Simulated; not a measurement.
# TmLa, r2SCAN: a self-consistent calculation at fixed positions

Program: an electronic-structure code (development build), plane waves with its own PAW datasets. The cell is a known structure type with other elements put in, at an estimated volume. It was generated, and needn't be a real material.

## Input

Lengths are in Å, energies in eV and positions fractional. Keys for the starting density, mixing and convergence are left out.

```yaml
crystal:
  lattice:
    - [0.0, 3.22340494, 3.22340494]
    - [3.22340494, 0.0, 3.22340494]
    - [3.22340494, 3.22340494, 0.0]
  atoms:
    - { symbol: Tm, position: [0.5, 0.5, 0.5] }
    - { symbol: La, position: [0.0, 0.0, 0.0] }
kpoints:
  mp_grid: { grid: [5, 5, 5], shift: [0.0, 0.0, 0.0] }
magnetization:
  spin_polarized: false
scf:
  occupations: { method: fermi_dirac }
  lower_state_search: standard
hamiltonian:
  pseudopotentials: { kind: paw }
  xc: r2scan
basis:
  ecutwfc: 500
```

## Result

- Free energy: -19185.7364 eV per cell, -9592.8682 eV per atom (its zero depends on the PAW datasets)
- Energy extrapolated to zero smearing: -19185.5931 eV per cell
- Valence electrons: 34
- k-points at the start of the run: 10
- Spin: not polarised

Electrons near each atom are the smooth valence density's integral over a sphere (radii in Å: Tm 1.40, La 1.40). The spheres may overlap, only waves up to 11 Å⁻¹ are summed, and the values aren't ionic charges.

| Atom | Electrons |
|---|---|
| Tm 1 | 20.93 |
| La 2 | 8.35 |

Long-wave Fourier components of the smooth valence density, as its integral over the cell times exp(-iG·r), in electrons:

| h k l | d, Å | Re | Im |
|---|---|---|---|
| 0 0 1 | 3.722 | -12.1 | 0.00 |
| 0 1 0 | 3.722 | -12.1 | 0.00 |
| 1 0 0 | 3.722 | -12.1 | 0.00 |
| 1 1 1 | 3.722 | -12.1 | 0.00 |
| 0 1 1 | 3.223 | 20.7 | 0.00 |
| 1 0 1 | 3.223 | 20.7 | 0.00 |
| 1 1 0 | 3.223 | 20.7 | 0.00 |
| 0 1 -1 | 2.279 | 15.4 | 0.00 |
| 1 0 -1 | 2.279 | 15.4 | 0.00 |
| 1 1 2 | 2.279 | 15.4 | 0.00 |
| 1 2 1 | 2.279 | 15.4 | 0.00 |
| 1 -1 0 | 2.279 | 15.4 | 0.00 |
| 2 1 1 | 2.279 | 15.4 | 0.00 |
| 0 1 2 | 1.944 | -10.2 | 0.00 |

This state isn't known to be the ground state.
